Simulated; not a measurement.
# Rh2O2Se2, PBE: a self-consistent calculation at fixed positions

Program: an electronic-structure code (development build), plane waves with its own PAW datasets. The cell is a known structure type with other elements put in, at an estimated volume. It was generated, and needn't be a real material.

## Input

Lengths are in Å, energies in eV and positions fractional. Keys for the starting density, mixing and convergence are left out.

```yaml
crystal:
  lattice:
    - [3.693735, 0.0, 0.0]
    - [0.0, 3.693735, 0.0]
    - [0.0, 0.0, 6.287645]
  atoms:
    - { symbol: Rh, position: [0.0, 0.5, 0.2], spin: 1, spin_axis: [0.0, 0.0, 1.0] }
    - { symbol: Rh, position: [0.5, 0.0, 0.8], spin: -1, spin_axis: [0.0, 0.0, 1.0] }
    - { symbol: O, position: [0.0, 0.0, 0.0] }
    - { symbol: O, position: [0.5, 0.5, 0.0] }
    - { symbol: Se, position: [0.0, 0.5, 0.647] }
    - { symbol: Se, position: [0.5, 0.0, 0.353] }
kpoints:
  mp_grid: { grid: [5, 5, 3], shift: [0.5, 0.5, 0.5] }
magnetization:
  noncollinear: true
  spin_orbit: false
scf:
  occupations: { method: fermi_dirac, width: 0.0113 }
hamiltonian:
  pseudopotentials: { kind: paw }
  xc: pbe
basis:
  ecutwfc: 420
```

## Result

- Free energy: -24873.4472 eV per cell, -4145.5745 eV per atom (its zero depends on the PAW datasets)
- Energy extrapolated to zero smearing: -24873.4458 eV per cell
- Valence electrons: 78
- k-points at the start of the run: 12
- Spin: spinor wavefunctions, with every site's spin moment under 0.01 μB

Electrons near each atom are the smooth valence density's integral over a sphere (radii in Å: Rh 1.40, O 0.95, Se 1.40). The spheres may overlap, only waves up to 11 Å⁻¹ are summed, and the values aren't ionic charges.

| Atom | Electrons |
|---|---|
| Rh 1 | 15.99 |
| Rh 2 | 15.99 |
| O 3 | 5.47 |
| O 4 | 5.47 |
| Se 5 | 14.80 |
| Se 6 | 14.80 |

Long-wave Fourier components of the smooth valence density, as its integral over the cell times exp(-iG·r), in electrons:

| h k l | d, Å | Re | Im |
|---|---|---|---|
| 0 0 1 | 6.288 | 3.12 | 0.00 |
| 0 1 1 | 3.185 | 0.00 | 3.35 |
| 0 1 -1 | 3.185 | 0.00 | -3.35 |
| 1 0 1 | 3.185 | 0.00 | -3.35 |
| 1 0 -1 | 3.185 | 0.00 | 3.35 |
| 0 0 2 | 3.144 | -14.9 | 0.00 |
| 1 1 0 | 2.612 | -30.4 | 0.00 |
| 1 -1 0 | 2.612 | -30.4 | 0.00 |
| 1 1 1 | 2.412 | 13.2 | 0.00 |
| 1 1 -1 | 2.412 | 13.2 | 0.00 |
| 1 -1 1 | 2.412 | 13.2 | 0.00 |
| 1 -1 -1 | 2.412 | 13.2 | 0.00 |
| 0 1 2 | 2.394 | 0.00 | 27.5 |
| 0 1 -2 | 2.394 | 0.00 | -27.5 |

This state isn't known to be the ground state.
